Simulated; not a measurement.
# Mo2Cu2O8, r2SCAN: a self-consistent calculation at fixed positions

Program: an electronic-structure code (development build), plane waves with its own PAW datasets. The cell is a known structure type with other elements put in, at an estimated volume. It was generated, and needn't be a real material.

## Input

Lengths are in Å, energies in eV and positions fractional. Keys for the starting density, mixing and convergence are left out.

```yaml
crystal:
  lattice:
    - [4.77995008, 0.0, 0.0]
    - [0.0, 5.83281505, 0.0]
    - [-0.04585282, 0.0, 5.0424483]
  atoms:
    - { symbol: Mo, position: [0.0, 0.185, 0.25] }
    - { symbol: Mo, position: [0.0, 0.815, 0.75] }
    - { symbol: Cu, position: [0.5, 0.67338, 0.25] }
    - { symbol: Cu, position: [0.5, 0.32662, 0.75] }
    - { symbol: O, position: [0.2179, 0.8928, 0.0646] }
    - { symbol: O, position: [0.7821, 0.8928, 0.4354] }
    - { symbol: O, position: [0.7821, 0.1072, 0.9354] }
    - { symbol: O, position: [0.2179, 0.1072, 0.5646] }
    - { symbol: O, position: [0.2551, 0.3772, 0.1021] }
    - { symbol: O, position: [0.7449, 0.3772, 0.3979] }
    - { symbol: O, position: [0.7449, 0.6228, 0.8979] }
    - { symbol: O, position: [0.2551, 0.6228, 0.6021] }
kpoints:
  mp_grid: { grid: [4, 3, 4], shift: [0.0, 0.5, 0.0] }
magnetization:
  spin_polarized: false
scf:
  occupations: { method: fermi_dirac }
  lower_state_search: "off"
hamiltonian:
  pseudopotentials: { kind: paw }
  xc: r2scan
basis:
  ecutwfc: 500
```

## Result

- Free energy: -27743.9301 eV per cell, -2311.9942 eV per atom (its zero depends on the PAW datasets)
- Energy extrapolated to zero smearing: -27743.8044 eV per cell
- Valence electrons: 114
- k-points at the start of the run: 20
- Spin: not polarised

Electrons near each atom are the smooth valence density's integral over a sphere (radii in Å: Mo 1.40, Cu 1.40, O 0.95). The spheres may overlap, only waves up to 11 Å⁻¹ are summed, and the values aren't ionic charges.

| Atom | Electrons |
|---|---|
| Mo 1 | 13.44 |
| Mo 2 | 13.44 |
| Cu 3 | 18.34 |
| Cu 4 | 18.34 |
| O 5 | 5.70 |
| O 6 | 5.70 |
| O 7 | 5.70 |
| O 8 | 5.70 |
| O 9 | 5.69 |
| O 10 | 5.69 |
| O 11 | 5.69 |
| O 12 | 5.69 |

Long-wave Fourier components of the smooth valence density, as the integral over the cell of the density times exp(-iG·r), in electrons:

| h k l | d, Å | Re | Im |
|---|---|---|---|
| 0 1 0 | 5.833 | -5.51 | 0.00 |
| 1 0 0 | 4.780 | -8.93 | 0.00 |
| 0 1 1 | 3.815 | 7.79 | 0.00 |
| 0 1 -1 | 3.815 | -7.79 | 0.00 |
| 1 1 0 | 3.697 | 24.9 | 0.00 |
| 1 -1 0 | 3.697 | 24.9 | 0.00 |
| 1 1 -1 | 2.992 | 38.0 | 0.00 |
| 1 -1 -1 | 2.992 | -38.0 | 0.00 |
| 1 1 1 | 2.972 | -37.7 | 0.00 |
| 1 -1 1 | 2.972 | 37.7 | 0.00 |
| 0 2 0 | 2.916 | -21.9 | 0.00 |
| 0 2 1 | 2.525 | -15.4 | 0.00 |
| 0 2 -1 | 2.525 | 15.4 | 0.00 |
| 0 0 2 | 2.521 | -23.6 | 0.00 |

This state isn't known to be the ground state.
